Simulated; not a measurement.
# NiPdRu2, a composed functional: a self-consistent calculation at fixed positions

Program: an electronic-structure code (development build), plane waves with its own PAW datasets. The cell is a known structure type with other elements put in, then strained and with its atoms displaced. It was generated, and needn't be a real material.

## Input

Lengths are in Å, energies in eV and positions fractional. Keys for the starting density, mixing and convergence are left out.

```yaml
crystal:
  lattice:
    - [-0.045528, 2.892856, 2.893598]
    - [2.956906, -0.063525, 2.911595]
    - [2.88038, 2.834327, 0.013001]
  atoms:
    - { symbol: Ni, position: [0.991291, 0.005654, 0.021732] }
    - { symbol: Pd, position: [0.489738, 0.485135, 0.503878] }
    - { symbol: Ru, position: [0.272667, 0.242637, 0.247888] }
    - { symbol: Ru, position: [0.750848, 0.76314, 0.747116] }
kpoints:
  mp_grid: { grid: [5, 5, 5], shift: [0.5, 0.5, 0.5] }
magnetization:
  spin_polarized: false
scf:
  occupations: { method: methfessel_paxton, width: 0.0742 }
  lower_state_search: "off"
hamiltonian:
  pseudopotentials: { kind: paw }
  xc: { exchange: slater, correlation: lyp }
basis:
  ecutwfc: 420
```

## Result

- Free energy: -23944.6881 eV per cell, -5986.1720 eV per atom (its zero depends on the PAW datasets)
- Energy extrapolated to zero smearing: -23944.6879 eV per cell
- Valence electrons: 68
- k-points at the start of the run: 63
- Spin: not polarised

Electrons near each atom are the smooth valence density's integral over a sphere (radii in Å: Ni 1.38, Pd 1.40, Ru 1.40). The spheres may overlap, only waves up to 11 Å⁻¹ are summed, and the values aren't ionic charges.

| Atom | Electrons |
|---|---|
| Ni 1 | 18.20 |
| Pd 2 | 17.99 |
| Ru 3 | 15.49 |
| Ru 4 | 15.47 |

Long-wave Fourier components of the smooth valence density, as its integral over the cell times exp(-iG·r), in electrons:

| h k l | d, Å | Re | Im |
|---|---|---|---|
| 0 1 0 | 3.421 | 3.11 | -1.72 |
| 1 0 0 | 3.393 | 0.25 | 0.08 |
| 1 1 1 | 3.324 | 1.90 | -3.34 |
| 0 0 1 | 3.304 | 1.58 | -1.63 |
| 0 1 1 | 2.939 | 5.82 | -1.48 |
| 1 1 0 | 2.896 | 5.98 | 3.76 |
| 1 0 1 | 2.893 | 6.07 | 0.44 |
| 1 -1 0 | 2.107 | 31.0 | 0.07 |
| 1 2 1 | 2.074 | 30.2 | -1.04 |
| 1 0 -1 | 2.052 | 29.9 | 1.64 |
| 0 1 -1 | 2.048 | 30.0 | 1.56 |
| 2 1 1 | 2.045 | 29.7 | -0.94 |
| 1 1 2 | 2.020 | 29.2 | -2.53 |
| 0 2 1 | 1.794 | 2.02 | -2.93 |

This state isn't known to be the ground state.
